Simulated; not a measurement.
# Tl3Se3Mg, r2SCAN: a self-consistent calculation at fixed positions

Program: an electronic-structure code (development build), plane waves with its own PAW datasets. The cell is disordered. It was generated, and needn't be a real material.

## Input

Lengths are in Å, energies in eV and positions fractional. Keys for the starting density, mixing and convergence are left out.

```yaml
crystal:
  lattice:
    - [5.456148, 0.078636, 3.640272]
    - [1.22508, 6.056697, -0.288032]
    - [-1.086688, 0.212507, 5.48705]
  atoms:
    - { symbol: Tl, position: [0.339793, 0.704637, 0.200049] }
    - { symbol: Tl, position: [0.012308, 0.382827, 0.710641] }
    - { symbol: Tl, position: [0.412742, 0.020164, 0.73964] }
    - { symbol: Se, position: [0.961944, 0.876912, 0.849933] }
    - { symbol: Se, position: [0.902208, 0.035732, 0.39094] }
    - { symbol: Se, position: [0.579062, 0.517499, 0.611715] }
    - { symbol: Mg, position: [0.547392, 0.206772, 0.188248] }
kpoints:
  mp_grid: { grid: [3, 3, 4], shift: [0.5, 0.5, 0.0] }
magnetization:
  spin_polarized: false
scf:
  occupations: { method: fermi_dirac }
  lower_state_search: "off"
hamiltonian:
  pseudopotentials: { kind: paw }
  xc: r2scan
basis:
  ecutwfc: 500
```

## Result

- Free energy: -52737.2433 eV per cell, -7533.8919 eV per atom (its zero depends on the PAW datasets)
- Energy extrapolated to zero smearing: -52737.1985 eV per cell
- Valence electrons: 97
- k-points at the start of the run: 19
- Spin: not polarised

Electrons near each atom are the smooth valence density's integral over a sphere (radii in Å: Tl 1.40, Se 1.40, Mg 1.40). The spheres may overlap, only waves up to 11 Å⁻¹ are summed, and the values aren't ionic charges.

| Atom | Electrons |
|---|---|
| Tl 1 | 11.20 |
| Tl 2 | 11.21 |
| Tl 3 | 11.24 |
| Se 4 | 14.80 |
| Se 5 | 14.81 |
| Se 6 | 14.87 |
| Mg 7 | 8.62 |

Long-wave Fourier components of the smooth valence density, as its integral over the cell times exp(-iG·r), in electrons:

| h k l | d, Å | Re | Im |
|---|---|---|---|
| 0 1 0 | 6.075 | 12.0 | 1.76 |
| 1 0 0 | 5.957 | 0.40 | 5.55 |
| 0 0 1 | 5.137 | -10.1 | 14.0 |
| 1 0 1 | 4.984 | 0.22 | -0.96 |
| 1 1 0 | 4.705 | 23.6 | 4.41 |
| 0 1 -1 | 4.165 | 8.36 | 13.7 |
| 1 1 1 | 3.934 | 4.45 | -6.27 |
| 1 -1 0 | 3.911 | 8.36 | -0.92 |
| 1 -1 1 | 3.777 | 2.95 | -1.14 |
| 0 1 1 | 3.718 | 4.27 | 1.53 |
| 1 0 -1 | 3.299 | 2.83 | -16.2 |
| 2 0 1 | 3.179 | 3.41 | 20.0 |
| 1 1 -1 | 3.138 | -18.6 | 25.3 |
| 0 2 0 | 3.038 | 16.5 | 1.48 |

This state isn't known to be the ground state.
